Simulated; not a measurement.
# Sn3Rh3Tm3, PBE: a self-consistent calculation at fixed positions

Program: an electronic-structure code (development build), plane waves with its own PAW datasets. The cell is strained, with displaced atoms. It was generated, and needn't be a real material.

## Input

Lengths are in Å, energies in eV and positions fractional. Keys for the starting density, mixing and convergence are left out.

```yaml
crystal:
  lattice:
    - [3.76993, 6.532166, 0.02664]
    - [-3.77783, 6.536727, 0.027899]
    - [-0.000616, 0.015416, 3.693864]
  atoms:
    - { symbol: Sn, position: [0.752254, 0.244279, 0.52661] }
    - { symbol: Sn, position: [0.25102, 0.00635, 0.504047] }
    - { symbol: Sn, position: [0.017941, 0.745882, 0.524133] }
    - { symbol: Rh, position: [0.334721, 0.326833, 0.513232] }
    - { symbol: Rh, position: [0.664671, 0.660762, 0.494539] }
    - { symbol: Tm, position: [0.419817, 0.586467, 0.05247] }
    - { symbol: Tm, position: [0.600471, 0.980229, 0.026257] }
    - { symbol: Tm, position: [0.988983, 0.399249, 0.012895] }
    - { symbol: Rh, position: [0.001934, 0.981854, 0.020791] }
kpoints:
  mp_grid: { grid: [3, 3, 5], shift: [0.0, 0.0, 0.0] }
magnetization:
  spin_polarized: false
scf:
  occupations: { method: fermi_dirac }
  lower_state_search: "off"
hamiltonian:
  pseudopotentials: { kind: paw }
  xc: pbe
basis:
  ecutwfc: 420
```

## Result

- Free energy: -76021.5749 eV per cell, -8446.8417 eV per atom (its zero depends on the PAW datasets)
- Energy extrapolated to zero smearing: -76020.9831 eV per cell
- Valence electrons: 162
- k-points at the start of the run: 23
- Spin: not polarised

Electrons near each atom are the smooth valence density's integral over a sphere (radii in Å: Sn 1.40, Rh 1.40, Tm 1.40). The spheres may overlap, only waves up to 11 Å⁻¹ are summed, and the values aren't ionic charges.

| Atom | Electrons |
|---|---|
| Sn 1 | 12.47 |
| Sn 2 | 12.45 |
| Sn 3 | 12.50 |
| Rh 4 | 16.25 |
| Rh 5 | 16.32 |
| Tm 6 | 21.01 |
| Tm 7 | 20.98 |
| Tm 8 | 20.98 |
| Rh 9 | 16.64 |

Long-wave Fourier components of the smooth valence density, as its integral over the cell times exp(-iG·r), in electrons:

| h k l | d, Å | Re | Im |
|---|---|---|---|
| 0 1 0 | 6.539 | -1.68 | 1.68 |
| 1 1 0 | 6.534 | -0.43 | -2.98 |
| 1 0 0 | 6.533 | -2.35 | 2.08 |
| 1 2 0 | 3.775 | 0.51 | 19.6 |
| 1 -1 0 | 3.774 | 8.12 | 15.6 |
| 2 1 0 | 3.771 | 8.92 | -14.4 |
| 0 0 1 | 3.694 | 10.4 | -7.75 |
| 0 2 0 | 3.270 | 19.5 | 5.15 |
| 2 2 0 | 3.267 | 18.7 | 5.05 |
| 2 0 0 | 3.266 | 21.6 | -1.41 |
| 1 1 1 | 3.227 | 0.61 | -3.91 |
| 0 1 1 | 3.222 | 7.26 | 3.86 |
| 1 0 1 | 3.221 | 3.18 | 9.18 |
| 0 1 -1 | 3.210 | -0.33 | 0.90 |

This state isn't known to be the ground state.
